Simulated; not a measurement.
# Cu2Ir4S8, a composed functional: a self-consistent calculation at fixed positions

Program: an electronic-structure code (development build), plane waves with its own PAW datasets. The cell is a slab in vacuum. It was generated, and needn't be a real material.

## Input

Lengths are in Å, energies in eV and positions fractional. Keys for the starting density, mixing and convergence are left out.

```yaml
crystal:
  lattice:
    - [6.800179, 0.0, 0.0]
    - [0.118592, -6.936606, 0.0]
    - [0.0, 0.0, 21.13402449]
  atoms:
    - { symbol: Cu, position: [0.445966, 0.439392, 0.59780495] }
    - { symbol: Cu, position: [0.447564, 0.958704, 0.47338405] }
    - { symbol: Ir, position: [0.963426, 0.195085, 0.53017979] }
    - { symbol: Ir, position: [0.685341, 0.444905, 0.41561114] }
    - { symbol: Ir, position: [0.959689, 0.691422, 0.53864754] }
    - { symbol: Ir, position: [0.20831, 0.434709, 0.40994279] }
    - { symbol: S, position: [0.450624, 0.695537, 0.40219505] }
    - { symbol: S, position: [0.723007, 0.449207, 0.52057065] }
    - { symbol: S, position: [0.437055, 0.200737, 0.40346735] }
    - { symbol: S, position: [0.181778, 0.449575, 0.523297] }
    - { symbol: S, position: [0.948886, 0.203626, 0.42291648] }
    - { symbol: S, position: [0.716691, 0.960628, 0.54141656] }
    - { symbol: S, position: [0.932075, 0.684543, 0.42128125] }
    - { symbol: S, position: [0.198187, 0.947012, 0.53402999] }
kpoints:
  mp_grid: { grid: [3, 3, 1], shift: [0.0, 0.5, 0.0] }
magnetization:
  spin_polarized: false
scf:
  occupations: { method: fermi_dirac }
  lower_state_search: "off"
hamiltonian:
  pseudopotentials: { kind: paw }
  xc: { exchange: { pbe: 0.67, rpbe: 0.33 }, correlation: lda }
efield:
  axis: 3
  dipole_correction: true
  amplitude: 0.071
basis:
  ecutwfc: 420
```

## Result

- Free energy: -68795.5743 eV per cell, -4913.9696 eV per atom (its zero depends on the PAW datasets)
- Energy extrapolated to zero smearing: -68795.3939 eV per cell
- Valence electrons: 154
- k-points at the start of the run: 5
- Spin: not polarised

Electrons near each atom are the smooth valence density's integral over a sphere (radii in Å: Cu 1.40, Ir 1.40, S 1.32). The spheres may overlap, only waves up to 11 Å⁻¹ are summed, and the values aren't ionic charges.

| Atom | Electrons |
|---|---|
| Cu 1 | 18.09 |
| Cu 2 | 18.85 |
| Ir 3 | 16.21 |
| Ir 4 | 16.11 |
| Ir 5 | 16.02 |
| Ir 6 | 16.01 |
| S 7 | 5.36 |
| S 8 | 5.64 |
| S 9 | 5.54 |
| S 10 | 5.64 |
| S 11 | 5.47 |
| S 12 | 5.40 |
| S 13 | 5.30 |
| S 14 | 5.54 |

Long-wave Fourier components of the smooth valence density, as its integral over the cell times exp(-iG·r), in electrons:

| h k l | d, Å | Re | Im |
|---|---|---|---|
| 0 0 1 | 21.134 | -139 | -10.6 |
| 0 0 2 | 10.567 | 98.7 | 15.6 |
| 0 0 3 | 7.045 | -48.6 | -12.6 |
| 0 1 0 | 6.937 | -28.2 | -13.8 |
| 1 0 0 | 6.799 | -4.70 | -4.46 |
| 0 1 1 | 6.591 | 18.9 | 14.3 |
| 0 1 -1 | 6.591 | 23.3 | 7.91 |
| 1 0 1 | 6.473 | 1.00 | 4.63 |
| 1 0 -1 | 6.473 | 1.89 | 1.33 |
| 0 1 2 | 5.799 | 0.99 | -9.14 |
| 0 1 -2 | 5.799 | -6.54 | 0.66 |
| 1 0 2 | 5.718 | 7.63 | -4.20 |
| 1 0 -2 | 5.718 | 5.61 | 5.54 |
| 0 0 4 | 5.284 | 4.68 | 3.31 |

This state isn't known to be the ground state.
